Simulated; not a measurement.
# AuCu3Si4Dy4, a composed functional: a self-consistent calculation at fixed positions

Program: an electronic-structure code (development build), plane waves with its own PAW datasets. The cell is a crystal's, with a point defect. It was generated, and needn't be a real material.

## Input

Lengths are in Å, energies in eV and positions fractional. Keys for the starting density, mixing and convergence are left out.

```yaml
crystal:
  lattice:
    - [6.364693, 3.651089, 0.001284]
    - [-2.111241, 3.633209, -0.003576]
    - [0.004347, -0.004877, 7.627724]
  atoms:
    - { symbol: Au, position: [0.145744, 0.428716, 0.236506] }
    - { symbol: Cu, position: [0.678209, 0.979761, 0.192359] }
    - { symbol: Cu, position: [0.340395, 0.97915, 0.72442] }
    - { symbol: Cu, position: [0.870658, 0.470771, 0.710354] }
    - { symbol: Si, position: [0.166805, 0.47504, 0.695692] }
    - { symbol: Si, position: [0.682033, 0.007609, 0.758284] }
    - { symbol: Si, position: [0.317809, 0.028298, 0.251791] }
    - { symbol: Si, position: [0.836066, 0.482268, 0.254667] }
    - { symbol: Dy, position: [0.997393, 0.962765, 0.038149] }
    - { symbol: Dy, position: [0.503404, 0.486124, 0.012522] }
    - { symbol: Dy, position: [0.992372, 0.060509, 0.503783] }
    - { symbol: Dy, position: [0.492764, 0.47631, 0.495059] }
kpoints:
  mp_grid: { grid: [3, 4, 3], shift: [0.0, 0.5, 0.5] }
magnetization:
  spin_polarized: false
scf:
  occupations: { method: fermi_dirac }
  lower_state_search: "off"
hamiltonian:
  pseudopotentials: { kind: paw }
  xc: { exchange: { rpbe: 0.39, rpw86: 0.61 }, correlation: pbe }
basis:
  ecutwfc: 420
```

## Result

- Free energy: -78301.7223 eV per cell, -6525.1435 eV per atom (its zero depends on the PAW datasets)
- Energy extrapolated to zero smearing: -78300.2309 eV per cell
- Valence electrons: 172
- k-points at the start of the run: 18
- Spin: not polarised

Electrons near each atom are the smooth valence density's integral over a sphere (radii in Å: Au 1.40, Cu 1.40, Si 1.40, Dy 1.40). The spheres may overlap, only waves up to 11 Å⁻¹ are summed, and the values aren't ionic charges.

| Atom | Electrons |
|---|---|
| Au 1 | 18.41 |
| Cu 2 | 18.70 |
| Cu 3 | 18.60 |
| Cu 4 | 18.82 |
| Si 5 | 3.58 |
| Si 6 | 3.30 |
| Si 7 | 3.87 |
| Si 8 | 3.71 |
| Dy 9 | 18.03 |
| Dy 10 | 17.87 |
| Dy 11 | 18.10 |
| Dy 12 | 17.88 |

Long-wave Fourier components of the smooth valence density, as its integral over the cell times exp(-iG·r), in electrons:

| h k l | d, Å | Re | Im |
|---|---|---|---|
| 0 0 1 | 7.628 | -1.15 | -5.01 |
| 1 0 0 | 7.337 | 6.06 | 1.09 |
| 1 0 1 | 5.289 | -0.55 | 2.96 |
| 1 0 -1 | 5.287 | -8.07 | 7.43 |
| 0 1 0 | 4.202 | 2.03 | -12.0 |
| 0 0 2 | 3.814 | -5.11 | -35.5 |
| 0 1 -1 | 3.683 | 9.43 | 13.6 |
| 0 1 1 | 3.678 | 4.14 | 6.86 |
| 2 0 0 | 3.669 | 32.4 | 7.17 |
| 1 -1 0 | 3.655 | 21.9 | 6.84 |
| 1 1 0 | 3.638 | 16.3 | -5.72 |
| 1 0 2 | 3.385 | 2.17 | -3.13 |
| 1 0 -2 | 3.384 | -13.5 | 8.03 |
| 2 0 1 | 3.307 | -49.4 | -13.0 |

This state isn't known to be the ground state.
